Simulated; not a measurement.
# Mn2As2Zn, r2SCAN: a self-consistent calculation at fixed positions

Program: an electronic-structure code (development build), plane waves with its own PAW datasets. The cell is disordered. It was generated, and needn't be a real material.

## Input

Lengths are in Å, energies in eV and positions fractional. Keys for the starting density, mixing and convergence are left out.

```yaml
crystal:
  lattice:
    - [4.174397, -0.83478, 0.799494]
    - [0.527363, 5.757533, -0.311553]
    - [1.09713, 1.048609, 4.513829]
  atoms:
    - { symbol: Mn, position: [0.618428, 0.320962, 0.757709] }
    - { symbol: Mn, position: [0.423685, 0.622056, 0.214256] }
    - { symbol: As, position: [0.980959, 0.01713, 0.982063] }
    - { symbol: As, position: [0.409619, 0.109637, 0.37574] }
    - { symbol: Zn, position: [0.833809, 0.806759, 0.57474] }
kpoints:
  mp_grid: { grid: [5, 3, 4], shift: [0.5, 0.5, 0.5] }
magnetization:
  spin_polarized: false
scf:
  occupations: { method: fermi_dirac }
  lower_state_search: "off"
hamiltonian:
  pseudopotentials: { kind: paw }
  xc: r2scan
basis:
  ecutwfc: 500
```

## Result

- Free energy: -20855.4385 eV per cell, -4171.0877 eV per atom (its zero depends on the PAW datasets)
- Energy extrapolated to zero smearing: -20855.2475 eV per cell
- Valence electrons: 72
- k-points at the start of the run: 30
- Spin: not polarised

Electrons near each atom are the smooth valence density's integral over a sphere (radii in Å: Mn 1.40, As 1.40, Zn 1.40). The spheres may overlap, only waves up to 11 Å⁻¹ are summed, and the values aren't ionic charges.

| Atom | Electrons |
|---|---|
| Mn 1 | 13.99 |
| Mn 2 | 13.82 |
| As 3 | 13.94 |
| As 4 | 13.95 |
| Zn 5 | 11.16 |

Long-wave Fourier components of the smooth valence density, as its integral over the cell times exp(-iG·r), in electrons:

| h k l | d, Å | Re | Im |
|---|---|---|---|
| 0 1 0 | 5.574 | 11.5 | -2.58 |
| 0 0 1 | 4.315 | -2.01 | -2.30 |
| 1 0 0 | 3.971 | -12.8 | 6.05 |
| 0 1 1 | 3.911 | 9.53 | -3.01 |
| 1 0 1 | 3.723 | -10.1 | 9.28 |
| 1 -1 0 | 3.585 | 16.8 | -9.78 |
| 1 1 1 | 3.138 | 16.1 | -1.37 |
| 0 1 -1 | 3.066 | -8.55 | -2.26 |
| 1 -1 1 | 3.056 | 18.4 | 12.9 |
| 1 1 0 | 2.970 | 14.1 | 8.67 |
| 0 2 0 | 2.787 | -0.84 | -8.33 |
| 0 2 1 | 2.659 | -12.4 | -11.1 |
| 1 -1 -1 | 2.532 | -7.29 | 9.98 |
| 1 -2 0 | 2.527 | 25.9 | -19.8 |

This state isn't known to be the ground state.
